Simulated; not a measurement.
# ICsS2, PBE: a self-consistent calculation at fixed positions

Program: an electronic-structure code (development build), plane waves with its own PAW datasets. The cell is a known structure type with other elements put in, at an estimated volume. It was generated, and needn't be a real material.

## Input

Lengths are in Å, energies in eV and positions fractional. Keys for the starting density, mixing and convergence are left out.

```yaml
crystal:
  lattice:
    - [5.313453, 0.0, 0.0]
    - [1.758803, 5.013922, 0.0]
    - [1.758803, 1.246908, 4.856403]
  atoms:
    - { symbol: I, position: [0.5, 0.5, 0.5] }
    - { symbol: Cs, position: [0.0, 0.0, 0.0] }
    - { symbol: S, position: [0.2913, 0.2913, 0.2913] }
    - { symbol: S, position: [0.7087, 0.7087, 0.7087] }
kpoints:
  mp_grid: { grid: [4, 4, 4], shift: [0.0, 0.0, 0.0] }
magnetization:
  spin_polarized: false
scf:
  occupations: { method: gaussian, width: 0.0694 }
  lower_state_search: "off"
hamiltonian:
  pseudopotentials: { kind: paw }
  xc: pbe
basis:
  ecutwfc: 420
```

## Result

- Free energy: -14987.7797 eV per cell, -3746.9449 eV per atom (its zero depends on the PAW datasets)
- Energy extrapolated to zero smearing: -14987.7724 eV per cell
- Valence electrons: 38
- k-points at the start of the run: 13
- Spin: not polarised

Electrons near each atom are the smooth valence density's integral over a sphere (radii in Å: I 1.40, Cs 1.40, S 1.32). The spheres may overlap, only waves up to 11 Å⁻¹ are summed, and the values aren't ionic charges.

| Atom | Electrons |
|---|---|
| I 1 | 14.98 |
| Cs 2 | 6.71 |
| S 3 | 5.14 |
| S 4 | 5.14 |

Long-wave Fourier components of the smooth valence density, as its integral over the cell times exp(-iG·r), in electrons:

| h k l | d, Å | Re | Im |
|---|---|---|---|
| 0 0 1 | 4.856 | -10.1 | 0.00 |
| 0 1 0 | 4.856 | -10.1 | 0.00 |
| 1 0 0 | 4.856 | -10.1 | 0.00 |
| 0 1 1 | 3.962 | 10.2 | 0.00 |
| 1 0 1 | 3.962 | 10.2 | 0.00 |
| 1 1 0 | 3.962 | 10.2 | 0.00 |
| 1 1 1 | 3.955 | -2.23 | 0.00 |
| 0 1 -1 | 3.073 | 18.7 | 0.00 |
| 1 0 -1 | 3.073 | 18.7 | 0.00 |
| 1 -1 0 | 3.073 | 18.7 | 0.00 |
| 1 1 -1 | 2.597 | -7.64 | 0.00 |
| 1 -1 1 | 2.597 | -7.64 | 0.00 |
| 1 -1 -1 | 2.597 | -7.64 | 0.00 |
| 1 2 1 | 2.591 | 12.8 | 0.00 |

This state isn't known to be the ground state.
